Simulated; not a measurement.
# N2C3OH8, r2SCAN: a self-consistent calculation at fixed positions

Program: an electronic-structure code (development build), plane waves with its own PAW datasets. The system is an isolated atom, molecule or cluster in a periodic box.

## Input

Lengths are in Å, energies in eV and positions fractional. Keys for the starting density, mixing and convergence are left out.

```yaml
crystal:
  lattice:
    - [10.255264, 0.0, 0.0]
    - [0.0, 12.171126, 0.0]
    - [0.0, 0.0, 11.508787]
  atoms:
    - { symbol: "N", position: [0.513994841, 0.33828421, 0.409584097] }
    - { symbol: C, position: [0.565238251, 0.395532551, 0.482448988] }
    - { symbol: C, position: [0.539378408, 0.382317933, 0.608699636] }
    - { symbol: "N", position: [0.425676398, 0.448147994, 0.647329346] }
    - { symbol: O, position: [0.444459295, 0.546835334, 0.683203229] }
    - { symbol: C, position: [0.450707605, 0.617314245, 0.566136749] }
    - { symbol: H, position: [0.526205608, 0.346461922, 0.316796771] }
    - { symbol: H, position: [0.644480501, 0.467055493, 0.446592312] }
    - { symbol: H, position: [0.620001451, 0.432004041, 0.658320812] }
    - { symbol: H, position: [0.533492402, 0.299557038, 0.636739464] }
    - { symbol: H, position: [0.355519499, 0.434092707, 0.577832553] }
    - { symbol: H, position: [0.536756485, 0.595265602, 0.528101799] }
    - { symbol: H, position: [0.371821875, 0.604559778, 0.519679279] }
    - { symbol: H, position: [0.455447818, 0.700442962, 0.600708091] }
kpoints:
  mp_grid: { grid: [1, 1, 1], shift: [0.0, 0.0, 0.0] }
magnetization:
  spin_polarized: false
scf:
  occupations: { method: fixed }
  lower_state_search: "off"
hamiltonian:
  pseudopotentials: { kind: paw }
  xc: r2scan
basis:
  ecutwfc: 500
```

## Result

- Free energy: -2216.5025 eV per cell, -158.3216 eV per atom (its zero depends on the PAW datasets)
- Valence electrons: 36
- k-points at the start of the run: 1
- Spin: not polarised

Electrons near each atom are the smooth valence density's integral over a sphere (radii in Å: N 1.02, C 1.06, O 0.95, H 0.66). The spheres may overlap, only waves up to 11 Å⁻¹ are summed, and the values aren't ionic charges.

| Atom | Electrons |
|---|---|
| N 1 | 5.48 |
| C 2 | 4.91 |
| C 3 | 4.72 |
| N 4 | 5.78 |
| O 5 | 5.99 |
| C 6 | 4.65 |
| H 7 | 0.85 |
| H 8 | 0.72 |
| H 9 | 0.79 |
| H 10 | 0.91 |
| H 11 | 0.86 |
| H 12 | 0.98 |
| H 13 | 1.03 |
| H 14 | 0.88 |

Long-wave Fourier components of the smooth valence density, as its integral over the cell times exp(-iG·r), in electrons:

| h k l | d, Å | Re | Im |
|---|---|---|---|
| 0 1 0 | 12.171 | -27.0 | -7.09 |
| 0 0 1 | 11.509 | -25.7 | 11.9 |
| 1 0 0 | 10.255 | -31.7 | -2.28 |
| 0 1 1 | 8.362 | 16.2 | -5.41 |
| 0 1 -1 | 8.362 | 21.2 | 16.4 |
| 1 1 0 | 7.843 | 26.9 | 8.79 |
| 1 -1 0 | 7.843 | 20.1 | -4.04 |
| 1 0 1 | 7.657 | 26.6 | -9.71 |
| 1 0 -1 | 7.657 | 18.5 | 11.0 |
| 1 1 1 | 6.481 | -20.1 | 4.35 |
| 1 1 -1 | 6.481 | -17.8 | -15.8 |
| 1 -1 1 | 6.481 | -19.6 | 13.1 |
| 1 -1 -1 | 6.481 | -7.40 | -4.66 |
| 0 2 0 | 6.086 | 8.43 | 7.81 |

This state isn't known to be the ground state.
